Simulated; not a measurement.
# K9H9, a composed functional: a self-consistent calculation at fixed positions

Program: an electronic-structure code (development build), plane waves with its own PAW datasets. The cell is a slab in vacuum. It was generated, and needn't be a real material.

## Input

Lengths are in Å, energies in eV and positions fractional. Keys for the starting density, mixing and convergence are left out.

```yaml
crystal:
  lattice:
    - [3.84555, 0.0, 0.0]
    - [-0.227119, 5.565877, 0.0]
    - [0.0, 0.0, 33.54825183]
  atoms:
    - { symbol: K, position: [0.770605, 0.772067, 0.2544513] }
    - { symbol: K, position: [0.270309, 0.254041, 0.32844588] }
    - { symbol: K, position: [0.822592, 0.763738, 0.38393139] }
    - { symbol: K, position: [0.219705, 0.226399, 0.44317609] }
    - { symbol: K, position: [0.707888, 0.747098, 0.50380088] }
    - { symbol: K, position: [0.234309, 0.24386, 0.56183227] }
    - { symbol: K, position: [0.769294, 0.73523, 0.62064751] }
    - { symbol: K, position: [0.247144, 0.264241, 0.68000395] }
    - { symbol: K, position: [0.725081, 0.710894, 0.74663359] }
    - { symbol: H, position: [0.766371, 0.283069, 0.25336641] }
    - { symbol: H, position: [0.243277, 0.743819, 0.31945569] }
    - { symbol: H, position: [0.72849, 0.246351, 0.37707096] }
    - { symbol: H, position: [0.269359, 0.728146, 0.44147078] }
    - { symbol: H, position: [0.745138, 0.210653, 0.49609989] }
    - { symbol: H, position: [0.20576, 0.742072, 0.56318067] }
    - { symbol: H, position: [0.736109, 0.243508, 0.62287817] }
    - { symbol: H, position: [0.209504, 0.712592, 0.68017573] }
    - { symbol: H, position: [0.660768, 0.228781, 0.74014174] }
kpoints:
  mp_grid: { grid: [5, 3, 1], shift: [0.5, 0.0, 0.0] }
magnetization:
  spin_polarized: false
scf:
  occupations: { method: methfessel_paxton, width: 0.0796 }
  lower_state_search: "off"
hamiltonian:
  pseudopotentials: { kind: paw }
  xc: { exchange: r2scan, correlation: pbe }
efield:
  axis: 3
  dipole_correction: true
basis:
  ecutwfc: 500
```

## Result

- Free energy: -14031.2154 eV per cell, -779.5120 eV per atom (its zero depends on the PAW datasets)
- Energy extrapolated to zero smearing: -14031.2154 eV per cell
- Valence electrons: 90
- k-points at the start of the run: 8
- Spin: not polarised

Electrons near each atom are the smooth valence density's integral over a sphere (radii in Å: K 1.40, H 0.66). The spheres may overlap, only waves up to 11 Å⁻¹ are summed, and the values aren't ionic charges.

| Atom | Electrons |
|---|---|
| K 1 | 7.81 |
| K 2 | 7.85 |
| K 3 | 7.85 |
| K 4 | 7.85 |
| K 5 | 7.85 |
| K 6 | 7.84 |
| K 7 | 7.85 |
| K 8 | 7.86 |
| K 9 | 7.81 |
| H 10 | 0.58 |
| H 11 | 0.61 |
| H 12 | 0.63 |
| H 13 | 0.62 |
| H 14 | 0.62 |
| H 15 | 0.63 |
| H 16 | 0.62 |
| H 17 | 0.62 |
| H 18 | 0.60 |

Long-wave Fourier components of the smooth valence density, as its integral over the cell times exp(-iG·r), in electrons:

| h k l | d, Å | Re | Im |
|---|---|---|---|
| 0 0 1 | 33.548 | -52.5 | 0.84 |
| 0 0 2 | 16.774 | -5.74 | -0.29 |
| 0 0 3 | 11.183 | 14.4 | -0.83 |
| 0 0 4 | 8.387 | 5.70 | 0.67 |
| 0 0 5 | 6.710 | -4.41 | 0.86 |
| 0 0 6 | 5.591 | -7.04 | -1.69 |
| 0 1 0 | 5.566 | -0.67 | 5.43 |
| 0 1 1 | 5.491 | -0.56 | -2.59 |
| 0 1 -1 | 5.491 | -0.91 | 5.37 |
| 0 1 2 | 5.283 | 2.89 | -3.59 |
| 0 1 -2 | 5.283 | 2.17 | -8.21 |
| 0 1 3 | 4.983 | -2.89 | -3.51 |
| 0 1 -3 | 4.983 | -0.63 | -5.17 |
| 0 0 7 | 4.793 | -0.43 | 0.42 |

This state isn't known to be the ground state.
